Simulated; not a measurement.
# Pd3S8Sb2, r2SCAN: a self-consistent calculation at fixed positions

Program: an electronic-structure code (development build), plane waves with its own PAW datasets. The cell is a known structure type with other elements put in, then strained and with its atoms displaced. It was generated, and needn't be a real material.

## Input

Lengths are in Å, energies in eV and positions fractional. Keys for the starting density, mixing and convergence are left out.

```yaml
crystal:
  lattice:
    - [7.08106, 0.224707, 0.30021]
    - [-3.345928, 5.891402, -0.302069]
    - [0.317908, -0.185817, 7.498456]
  atoms:
    - { symbol: Pd, position: [0.486973, 0.989399, 0.993279] }
    - { symbol: Pd, position: [0.018095, 0.502928, 0.999967] }
    - { symbol: Pd, position: [0.502345, 0.484512, 0.005037] }
    - { symbol: S, position: [0.167462, 0.819538, 0.157813] }
    - { symbol: S, position: [0.180521, 0.36455, 0.183355] }
    - { symbol: S, position: [0.663222, 0.846151, 0.168416] }
    - { symbol: S, position: [0.830534, 0.186094, 0.826027] }
    - { symbol: S, position: [0.351672, 0.180765, 0.816778] }
    - { symbol: S, position: [0.815532, 0.65243, 0.81569] }
    - { symbol: Sb, position: [0.333801, 0.660201, 0.314701] }
    - { symbol: Sb, position: [0.685393, 0.350358, 0.703324] }
    - { symbol: S, position: [0.32491, 0.663203, 0.584908] }
    - { symbol: S, position: [0.66104, 0.313946, 0.42581] }
kpoints:
  mp_grid: { grid: [3, 3, 3], shift: [0.0, 0.5, 0.0] }
magnetization:
  spin_polarized: false
scf:
  occupations: { method: fermi_dirac }
  lower_state_search: "off"
hamiltonian:
  pseudopotentials: { kind: paw }
  xc: r2scan
basis:
  ecutwfc: 500
```

## Result

- Free energy: -41197.0427 eV per cell, -3169.0033 eV per atom (its zero depends on the PAW datasets)
- Energy extrapolated to zero smearing: -41197.0417 eV per cell
- Valence electrons: 132
- k-points at the start of the run: 14
- Spin: not polarised

Electrons near each atom are the smooth valence density's integral over a sphere (radii in Å: Pd 1.40, S 1.32, Sb 1.40). The spheres may overlap, only waves up to 11 Å⁻¹ are summed, and the values aren't ionic charges.

| Atom | Electrons |
|---|---|
| Pd 1 | 17.38 |
| Pd 2 | 17.54 |
| Pd 3 | 17.57 |
| S 4 | 5.60 |
| S 5 | 5.85 |
| S 6 | 5.42 |
| S 7 | 5.69 |
| S 8 | 5.59 |
| S 9 | 5.85 |
| Sb 10 | 14.13 |
| Sb 11 | 14.41 |
| S 12 | 5.61 |
| S 13 | 5.53 |

Long-wave Fourier components of the smooth valence density, as its integral over the cell times exp(-iG·r), in electrons:

| h k l | d, Å | Re | Im |
|---|---|---|---|
| 0 0 1 | 7.470 | 45.4 | 1.52 |
| 1 0 0 | 6.263 | -29.2 | -2.03 |
| 0 1 0 | 5.988 | -31.8 | -0.27 |
| 1 -1 0 | 5.904 | -30.6 | 0.26 |
| 1 0 1 | 4.920 | -29.4 | -1.32 |
| 1 -1 1 | 4.875 | 17.3 | -2.84 |
| 0 1 -1 | 4.801 | -26.9 | -0.06 |
| 1 0 -1 | 4.687 | 16.6 | -2.13 |
| 0 1 1 | 4.553 | 15.5 | -0.67 |
| 1 -1 -1 | 4.423 | -28.6 | -0.17 |
| 0 0 2 | 3.735 | 16.4 | 1.05 |
| 1 1 0 | 3.579 | 7.17 | 0.84 |
| 2 -1 0 | 3.525 | 7.35 | 4.36 |
| 1 -2 0 | 3.378 | 7.12 | 1.58 |

This state isn't known to be the ground state.
